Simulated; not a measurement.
# OH2, PBE: a self-consistent calculation at fixed positions

Program: an electronic-structure code (development build), plane waves with its own PAW datasets. The system is an isolated atom, molecule or cluster in a periodic box.

## Input

Lengths are in Å, energies in eV and positions fractional. Keys for the starting density, mixing and convergence are left out.

```yaml
crystal:
  lattice:
    - [11.818707, 0.0, 0.0]
    - [0.0, 11.821728, 0.0]
    - [0.0, 0.0, 12.296638]
  atoms:
    - { symbol: O, position: [0.467486369, 0.522198404, 0.504041273] }
    - { symbol: H, position: [0.490416112, 0.467366914, 0.449316647] }
    - { symbol: H, position: [0.532513631, 0.532633086, 0.550683353] }
kpoints:
  mp_grid: { grid: [1, 1, 1], shift: [0.0, 0.0, 0.0] }
magnetization:
  spin_polarized: false
scf:
  occupations: { method: fixed }
  lower_state_search: "off"
hamiltonian:
  pseudopotentials: { kind: paw }
  xc: pbe
basis:
  ecutwfc: 420
```

## Result

- Free energy: -599.2202 eV per cell, -199.7401 eV per atom (its zero depends on the PAW datasets)
- Valence electrons: 8
- k-points at the start of the run: 1
- Spin: not polarised

Electrons near each atom are the smooth valence density's integral over a sphere (radii in Å: O 0.95, H 0.66). The spheres may overlap, only waves up to 11 Å⁻¹ are summed, and the values aren't ionic charges.

| Atom | Electrons |
|---|---|
| O 1 | 5.95 |
| H 2 | 1.04 |
| H 3 | 1.05 |

Long-wave Fourier components of the smooth valence density, as its integral over the cell times exp(-iG·r), in electrons:

| h k l | d, Å | Re | Im |
|---|---|---|---|
| 0 0 1 | 12.297 | -7.75 | 0.16 |
| 0 1 0 | 11.822 | -7.70 | 0.90 |
| 1 0 0 | 11.819 | -7.64 | -1.22 |
| 0 1 1 | 8.522 | 7.39 | -1.04 |
| 0 1 -1 | 8.522 | 7.53 | -0.71 |
| 1 0 1 | 8.521 | 7.40 | 1.04 |
| 1 0 -1 | 8.521 | 7.41 | 1.34 |
| 1 1 0 | 8.358 | 7.50 | 0.32 |
| 1 -1 0 | 8.358 | 7.22 | 2.03 |
| 1 1 1 | 6.912 | -7.20 | -0.17 |
| 1 1 -1 | 6.912 | -7.34 | -0.46 |
| 1 -1 1 | 6.912 | -7.06 | -1.83 |
| 1 -1 -1 | 6.912 | -6.93 | -2.13 |
| 0 0 2 | 6.148 | 7.06 | -0.31 |

This state isn't known to be the ground state.
